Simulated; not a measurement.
# Al2P2O8PrPt5, PBE: a self-consistent calculation at fixed positions

Program: an electronic-structure code (development build), plane waves with its own PAW datasets. The cell is a stack of two films. It was generated, and needn't be a real material.

## Input

Lengths are in Å, energies in eV and positions fractional. Keys for the starting density, mixing and convergence are left out.

```yaml
crystal:
  lattice:
    - [4.398712, 0.080113, 0.063448]
    - [0.100846, 5.622698, 0.001057]
    - [0.133339, 0.001765, 9.145205]
  atoms:
    - { symbol: Al, position: [0.982014, 0.243131, 0.215406] }
    - { symbol: Al, position: [0.965732, 0.766895, 0.237608] }
    - { symbol: P, position: [0.405723, 0.490695, 0.077312] }
    - { symbol: P, position: [0.472916, 0.994609, 0.410459] }
    - { symbol: O, position: [0.09862, 0.553183, 0.361708] }
    - { symbol: O, position: [0.801257, 0.010943, 0.116531] }
    - { symbol: O, position: [0.125024, 0.990368, 0.343476] }
    - { symbol: O, position: [0.743572, 0.551377, 0.1348] }
    - { symbol: O, position: [0.621954, 0.249269, 0.344795] }
    - { symbol: O, position: [0.319087, 0.741002, 0.101458] }
    - { symbol: O, position: [0.301489, 0.241081, 0.10437] }
    - { symbol: O, position: [0.606769, 0.791374, 0.347108] }
    - { symbol: Pr, position: [0.898634, 0.496138, 0.926006] }
    - { symbol: Pt, position: [0.481245, 0.785465, 0.68884] }
    - { symbol: Pt, position: [0.4378, 0.999725, 0.921353] }
    - { symbol: Pt, position: [0.401615, 0.266349, 0.706675] }
    - { symbol: Pt, position: [0.938686, 0.542739, 0.60847] }
    - { symbol: Pt, position: [0.961038, 0.038963, 0.755447] }
kpoints:
  mp_grid: { grid: [4, 3, 2], shift: [0.0, 0.0, 0.0] }
magnetization:
  spin_polarized: false
scf:
  occupations: { method: fermi_dirac }
  lower_state_search: "off"
hamiltonian:
  pseudopotentials: { kind: paw }
  xc: pbe
basis:
  ecutwfc: 420
```

## Result

- Free energy: -76671.7159 eV per cell, -4259.5398 eV per atom (its zero depends on the PAW datasets)
- Energy extrapolated to zero smearing: -76671.4265 eV per cell
- Valence electrons: 167
- k-points at the start of the run: 14
- Spin: not polarised

Electrons near each atom are the smooth valence density's integral over a sphere (radii in Å: Al 1.40, P 1.39, O 0.95, Pr 1.40, Pt 1.40). The spheres may overlap, only waves up to 11 Å⁻¹ are summed, and the values aren't ionic charges.

| Atom | Electrons |
|---|---|
| Al 1 | 3.90 |
| Al 2 | 4.70 |
| P 3 | 8.93 |
| P 4 | 7.94 |
| O 5 | 5.65 |
| O 6 | 5.75 |
| O 7 | 5.95 |
| O 8 | 6.03 |
| O 9 | 5.74 |
| O 10 | 6.01 |
| O 11 | 6.03 |
| O 12 | 6.13 |
| Pr 13 | 10.80 |
| Pt 14 | 17.12 |
| Pt 15 | 17.13 |
| Pt 16 | 17.14 |
| Pt 17 | 16.84 |
| Pt 18 | 17.15 |

Long-wave Fourier components of the smooth valence density, as its integral over the cell times exp(-iG·r), in electrons:

| h k l | d, Å | Re | Im |
|---|---|---|---|
| 0 0 1 | 9.142 | 6.44 | 29.5 |
| 0 1 0 | 5.620 | 9.70 | 3.08 |
| 0 1 -1 | 4.789 | 5.78 | -13.2 |
| 0 1 1 | 4.787 | 14.6 | 2.13 |
| 0 0 2 | 4.571 | -24.4 | -12.1 |
| 1 0 0 | 4.395 | -9.86 | -2.32 |
| 1 0 1 | 4.007 | -4.25 | -6.08 |
| 1 0 -1 | 3.917 | -12.2 | 0.56 |
| 0 1 -2 | 3.547 | -18.2 | -15.3 |
| 0 1 2 | 3.546 | -9.03 | 25.3 |
| 1 1 0 | 3.525 | -23.5 | -10.1 |
| 1 -1 0 | 3.403 | -11.1 | -7.28 |
| 1 1 1 | 3.314 | 7.52 | -14.7 |
| 1 1 -1 | 3.264 | -5.20 | 5.45 |

This state isn't known to be the ground state.
